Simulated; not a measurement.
# CuTb, a composed functional: a self-consistent calculation at fixed positions

Program: an electronic-structure code (development build), plane waves with its own PAW datasets. The cell matches entry 1524957 of the Crystallography Open Database, at 0.960 times its volume per atom.

## Input

Lengths are in Å, energies in eV and positions fractional. Keys for the starting density, mixing and convergence are left out.

```yaml
crystal:
  lattice:
    - [3.41042393, 0.0, 0.0]
    - [0.0, 3.41042393, 0.0]
    - [0.0, 0.0, 3.45087154]
  atoms:
    - { symbol: Cu, position: [0.0, 0.0, 0.0] }
    - { symbol: Tb, position: [0.5, 0.5, 0.5] }
kpoints:
  mp_grid: { grid: [5, 5, 5], shift: [0.5, 0.5, 0.5] }
magnetization:
  spin_polarized: false
scf:
  occupations: { method: fermi_dirac }
  lower_state_search: "off"
hamiltonian:
  pseudopotentials: { kind: paw }
  xc: { exchange: { slater: 0.58, rpbe: 0.42 }, correlation: pbe }
basis:
  ecutwfc: 420
```

## Result

- Free energy: -16347.1314 eV per cell, -8173.5657 eV per atom (its zero depends on the PAW datasets)
- Energy extrapolated to zero smearing: -16346.7345 eV per cell
- Valence electrons: 38
- k-points at the start of the run: 18
- Spin: not polarised

Electrons near each atom are the smooth valence density's integral over a sphere (radii in Å: Cu 1.40, Tb 1.40). The spheres may overlap, only waves up to 11 Å⁻¹ are summed, and the values aren't ionic charges.

| Atom | Electrons |
|---|---|
| Cu 1 | 18.49 |
| Tb 2 | 16.89 |

Long-wave Fourier components of the smooth valence density, as the integral over the cell of the density times exp(-iG·r), in electrons:

| h k l | d, Å | Re | Im |
|---|---|---|---|
| 0 0 1 | 3.451 | 2.62 | 0.00 |
| 0 1 0 | 3.410 | 2.65 | 0.00 |
| 1 0 0 | 3.410 | 2.65 | 0.00 |
| 0 1 1 | 2.426 | 22.6 | 0.00 |
| 0 1 -1 | 2.426 | 22.6 | 0.00 |
| 1 0 1 | 2.426 | 22.6 | 0.00 |
| 1 0 -1 | 2.426 | 22.6 | 0.00 |
| 1 1 0 | 2.412 | 22.5 | 0.00 |
| 1 -1 0 | 2.412 | 22.5 | 0.00 |
| 1 1 1 | 1.977 | 3.51 | 0.00 |
| 1 1 -1 | 1.977 | 3.51 | 0.00 |
| 1 -1 1 | 1.977 | 3.51 | 0.00 |
| 1 -1 -1 | 1.977 | 3.51 | 0.00 |
| 0 0 2 | 1.725 | 16.1 | 0.00 |

This state isn't known to be the ground state. Spin polarisation was switched off, and a magnetic state may lie much lower.
